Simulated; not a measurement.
# Nb2Sb4, a composed functional: a self-consistent calculation at fixed positions

Program: an electronic-structure code (development build), plane waves with its own PAW datasets. The cell is a known structure type with other elements put in, at an estimated volume. It was generated, and needn't be a real material.

## Input

Lengths are in Å, energies in eV and positions fractional. Keys for the starting density, mixing and convergence are left out.

```yaml
crystal:
  lattice:
    - [6.04678351, 0.0, 0.0]
    - [0.0, 6.77743989, 0.0]
    - [0.0, 0.0, 3.31459671]
  atoms:
    - { symbol: Nb, position: [0.0, 0.0, 0.0], spin: 1.0 }
    - { symbol: Nb, position: [0.5, 0.5, 0.5], spin: 1.0 }
    - { symbol: Sb, position: [0.1881, 0.3565, 0.0095] }
    - { symbol: Sb, position: [0.8119, 0.6435, 0.0095] }
    - { symbol: Sb, position: [0.3119, 0.8565, 0.5095] }
    - { symbol: Sb, position: [0.6881, 0.1435, 0.5095] }
kpoints:
  mp_grid: { grid: [3, 3, 5], shift: [0, 0, 0] }
magnetization:
  spin_polarized: true
scf:
  occupations: { method: fermi_dirac }
hamiltonian:
  pseudopotentials: { kind: paw }
  xc: { exchange: pbe, correlation: pbe, exx: { coeff: 0.307 } }
basis:
  ecutwfc: 420
```

## Result

- Free energy: -35062.2774 eV per cell, -5843.7129 eV per atom (its zero depends on the PAW datasets)
- Energy extrapolated to zero smearing: -35062.2690 eV per cell
- Valence electrons: 86
- k-points at the start of the run: 12
- Spin: collinear
- Total spin moment of the cell: about 1.9 μB

Electrons near each atom are the smooth valence density's integral over a sphere (radii in Å: Nb 1.40, Sb 1.40). The spheres may overlap, only waves up to 11 Å⁻¹ are summed, and the values aren't ionic charges. The spin moments are the program's own, from other spheres that don't overlap.

| Atom | Electrons | Spin moment, μB |
|---|---|---|
| Nb 1 | 11.56 | 0.54 |
| Nb 2 | 11.56 | 0.54 |
| Sb 3 | 13.32 | 0.00 |
| Sb 4 | 13.32 | 0.00 |
| Sb 5 | 13.32 | 0.00 |
| Sb 6 | 13.32 | 0.00 |

Long-wave Fourier components of the smooth valence density, as its integral over the cell times exp(-iG·r), in electrons:

| h k l | d, Å | Re | Im |
|---|---|---|---|
| 1 1 0 | 4.512 | 8.21 | 0.00 |
| 1 -1 0 | 4.512 | 8.21 | 0.00 |
| 0 2 0 | 3.389 | 6.39 | 0.00 |
| 2 0 0 | 3.023 | -12.0 | 0.00 |
| 0 1 1 | 2.978 | -8.35 | 1.31 |
| 0 1 -1 | 2.978 | -8.35 | -1.31 |
| 1 2 0 | 2.956 | 31.7 | 0.00 |
| 1 -2 0 | 2.956 | -31.7 | 0.00 |
| 1 0 1 | 2.907 | 26.1 | -0.78 |
| 1 0 -1 | 2.907 | 26.1 | 0.78 |
| 2 1 0 | 2.761 | -18.1 | 0.00 |
| 2 -1 0 | 2.761 | 18.1 | 0.00 |
| 1 1 1 | 2.671 | -23.1 | 1.39 |
| 1 1 -1 | 2.671 | -23.1 | -1.39 |

This state isn't known to be the ground state.
